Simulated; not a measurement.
# Ni2In2Cl4, PBE: a self-consistent calculation at fixed positions

Program: an electronic-structure code (development build), plane waves with its own PAW datasets. The cell is a known structure type with other elements put in, then strained and with its atoms displaced. It was generated, and needn't be a real material.

## Input

Lengths are in Å, energies in eV and positions fractional. Keys for the starting density, mixing and convergence are left out.

```yaml
crystal:
  lattice:
    - [0.062235, 5.792142, -0.129472]
    - [5.580397, 0.062235, 0.026464]
    - [2.794674, 3.057528, -5.827765]
  atoms:
    - { symbol: Ni, position: [0.029914, 0.997103, 0.994024] }
    - { symbol: Ni, position: [0.722399, 0.292948, 0.537316] }
    - { symbol: In, position: [0.495769, 0.471962, 0.007033] }
    - { symbol: In, position: [0.24156, 0.773473, 0.47546] }
    - { symbol: Cl, position: [0.340225, 0.293019, 0.749744] }
    - { symbol: Cl, position: [0.637024, 0.036923, 0.328909] }
    - { symbol: Cl, position: [0.850166, 0.913511, 0.740774] }
    - { symbol: Cl, position: [0.045885, 0.549419, 0.262502] }
kpoints:
  mp_grid: { grid: [4, 4, 3], shift: [0.5, 0.5, 0.0] }
magnetization:
  spin_polarized: true
  magnetic_field: 56.46
scf:
  occupations: { method: fermi_dirac, width: 0.0177 }
hamiltonian:
  pseudopotentials: { kind: paw }
  xc: pbe
basis:
  ecutwfc: 420
```

## Result

- Free energy: -27193.3907 eV per cell, -3399.1738 eV per atom (its zero depends on the PAW datasets)
- Energy extrapolated to zero smearing: -27193.3868 eV per cell
- Valence electrons: 90
- k-points at the start of the run: 24
- Spin: collinear
- Total spin moment of the cell: about 1.7 μB

Electrons near each atom are the smooth valence density's integral over a sphere (radii in Å: Ni 1.38, In 1.40, Cl 1.28). The spheres may overlap, only waves up to 11 Å⁻¹ are summed, and the values aren't ionic charges. The spin moments are the program's own, from other spheres that don't overlap.

| Atom | Electrons | Spin moment, μB |
|---|---|---|
| Ni 1 | 17.55 | 0.62 |
| Ni 2 | 18.05 | 0.58 |
| In 3 | 11.38 | 0.01 |
| In 4 | 11.50 | 0.04 |
| Cl 5 | 6.57 | 0.06 |
| Cl 6 | 6.31 | 0.05 |
| Cl 7 | 6.28 | 0.06 |
| Cl 8 | 6.46 | 0.05 |

Long-wave Fourier components of the smooth valence density, as its integral over the cell times exp(-iG·r), in electrons:

| h k l | d, Å | Re | Im |
|---|---|---|---|
| 0 0 1 | 5.772 | -3.02 | 2.99 |
| 1 0 1 | 5.269 | 5.80 | -12.2 |
| 1 0 0 | 5.082 | 5.23 | 4.70 |
| 0 1 0 | 5.043 | 6.45 | -8.90 |
| 0 1 1 | 5.003 | 14.3 | 7.26 |
| 1 1 1 | 4.062 | 0.11 | 4.36 |
| 1 -1 0 | 3.973 | 1.50 | -9.77 |
| 1 1 2 | 3.360 | 46.3 | -19.5 |
| 1 -1 1 | 3.332 | 47.0 | 14.9 |
| 1 1 0 | 3.284 | 36.7 | 9.62 |
| 1 0 2 | 3.273 | 8.48 | 2.65 |
| 1 -1 -1 | 3.216 | 40.5 | -10.0 |
| 0 1 -1 | 3.183 | 0.70 | 1.92 |
| 0 1 2 | 3.153 | -4.62 | 1.26 |

This state isn't known to be the ground state.
